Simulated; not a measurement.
# Ni3Se2, PBE: a self-consistent calculation at fixed positions

Program: an electronic-structure code (development build), plane waves with its own PAW datasets. The cell is strained, with displaced atoms. It was generated, and needn't be a real material.

## Input

Lengths are in Å, energies in eV and positions fractional. Keys for the starting density, mixing and convergence are left out.

```yaml
crystal:
  lattice:
    - [4.439568, -0.08631, -0.009209]
    - [-0.118849, 4.204393, -0.124919]
    - [-0.041113, -0.155392, 4.392317]
  atoms:
    - { symbol: Ni, position: [0.004297, 0.239795, 0.751142] }
    - { symbol: Ni, position: [0.7583, 0.999027, 0.264859] }
    - { symbol: Ni, position: [0.237232, 0.747832, 0.990777] }
    - { symbol: Se, position: [0.261331, 0.251753, 0.267474] }
    - { symbol: Se, position: [0.742453, 0.750154, 0.738069] }
kpoints:
  mp_grid: { grid: [4, 4, 4], shift: [0.0, 0.0, 0.0] }
magnetization:
  spin_polarized: false
scf:
  occupations: { method: fermi_dirac }
  lower_state_search: "off"
hamiltonian:
  pseudopotentials: { kind: paw }
  xc: pbe
basis:
  ecutwfc: 420
```

## Result

- Free energy: -28458.3849 eV per cell, -5691.6770 eV per atom (its zero depends on the PAW datasets)
- Energy extrapolated to zero smearing: -28458.3316 eV per cell
- Valence electrons: 86
- k-points at the start of the run: 36
- Spin: not polarised

Electrons near each atom are the smooth valence density's integral over a sphere (radii in Å: Ni 1.38, Se 1.40). The spheres may overlap, only waves up to 11 Å⁻¹ are summed, and the values aren't ionic charges.

| Atom | Electrons |
|---|---|
| Ni 1 | 17.79 |
| Ni 2 | 17.66 |
| Ni 3 | 17.71 |
| Se 4 | 15.17 |
| Se 5 | 15.20 |

Long-wave Fourier components of the smooth valence density, as its integral over the cell times exp(-iG·r), in electrons:

| h k l | d, Å | Re | Im |
|---|---|---|---|
| 1 0 0 | 4.435 | 16.2 | -0.38 |
| 0 0 1 | 4.386 | 11.8 | 1.02 |
| 0 1 0 | 4.194 | 16.0 | 0.12 |
| 1 0 -1 | 3.140 | 8.40 | -28.2 |
| 0 1 -1 | 3.135 | 7.52 | 26.9 |
| 1 -1 0 | 3.124 | 10.4 | 26.6 |
| 1 0 1 | 3.097 | -5.79 | -1.26 |
| 1 1 0 | 2.976 | -6.84 | 1.65 |
| 0 1 1 | 2.937 | -9.92 | 1.30 |
| 1 -1 1 | 2.592 | -15.4 | -2.18 |
| 1 1 -1 | 2.529 | -11.8 | -0.69 |
| 1 -1 -1 | 2.499 | -13.1 | -1.61 |
| 1 1 1 | 2.401 | 38.6 | 0.41 |
| 2 0 0 | 2.217 | -28.2 | -0.83 |

This state isn't known to be the ground state.
